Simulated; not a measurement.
# Al3Sn5Lu2, PBE: a self-consistent calculation at fixed positions

Program: an electronic-structure code (development build), plane waves with its own PAW datasets. The cell is a crystal's, with a point defect. It was generated, and needn't be a real material.

## Input

Lengths are in Å, energies in eV and positions fractional. Keys for the starting density, mixing and convergence are left out.

```yaml
crystal:
  lattice:
    - [6.669174, 3.870857, -0.002152]
    - [-2.210534, 3.849165, -0.014907]
    - [4.449995, -0.01067, 7.110173]
  atoms:
    - { symbol: Al, position: [0.335006, 0.332426, 0.640059] }
    - { symbol: Al, position: [0.850249, 0.829255, 0.644553] }
    - { symbol: Sn, position: [0.143253, 0.147391, 0.362209] }
    - { symbol: Al, position: [0.657763, 0.697088, 0.361667] }
    - { symbol: Lu, position: [0.999627, 0.990393, 0.995808] }
    - { symbol: Lu, position: [0.509289, 0.489383, 0.986559] }
    - { symbol: Sn, position: [0.026248, 0.612829, 0.258657] }
    - { symbol: Sn, position: [0.537234, 0.142182, 0.247757] }
    - { symbol: Sn, position: [0.466106, 0.860704, 0.73788] }
    - { symbol: Sn, position: [0.954607, 0.389713, 0.763859] }
kpoints:
  mp_grid: { grid: [3, 4, 3], shift: [0.5, 0.0, 0.0] }
magnetization:
  spin_polarized: false
scf:
  occupations: { method: fermi_dirac }
  lower_state_search: "off"
hamiltonian:
  pseudopotentials: { kind: paw }
  xc: pbe
basis:
  ecutwfc: 420
```

## Result

- Free energy: -61198.0281 eV per cell, -6119.8028 eV per atom (its zero depends on the PAW datasets)
- Energy extrapolated to zero smearing: -61197.9568 eV per cell
- Valence electrons: 129
- k-points at the start of the run: 19
- Spin: not polarised

Electrons near each atom are the smooth valence density's integral over a sphere (radii in Å: Al 1.40, Sn 1.40, Lu 1.40). The spheres may overlap, only waves up to 11 Å⁻¹ are summed, and the values aren't ionic charges.

| Atom | Electrons |
|---|---|
| Al 1 | 2.07 |
| Al 2 | 2.08 |
| Sn 3 | 12.45 |
| Al 4 | 2.10 |
| Lu 5 | 22.81 |
| Lu 6 | 22.79 |
| Sn 7 | 12.60 |
| Sn 8 | 12.50 |
| Sn 9 | 12.53 |
| Sn 10 | 12.57 |

Long-wave Fourier components of the smooth valence density, as its integral over the cell times exp(-iG·r), in electrons:

| h k l | d, Å | Re | Im |
|---|---|---|---|
| 0 0 1 | 7.104 | 33.1 | -5.20 |
| 1 0 0 | 6.779 | 6.58 | -4.82 |
| 1 0 1 | 6.776 | -9.04 | 0.76 |
| 0 1 -1 | 4.245 | 3.67 | 8.32 |
| 0 1 0 | 4.229 | 3.04 | -7.14 |
| 1 0 -1 | 4.036 | 2.66 | 11.9 |
| 1 0 2 | 4.035 | 5.45 | 8.58 |
| 2 0 1 | 3.856 | 14.1 | 6.30 |
| 1 1 0 | 3.854 | 14.0 | -7.49 |
| 1 -1 1 | 3.839 | 10.0 | -8.71 |
| 0 0 2 | 3.552 | -2.01 | 13.4 |
| 1 1 -1 | 3.397 | 16.5 | 2.14 |
| 2 0 0 | 3.389 | 65.9 | -8.50 |
| 2 0 2 | 3.388 | 15.4 | 0.74 |

This state isn't known to be the ground state.
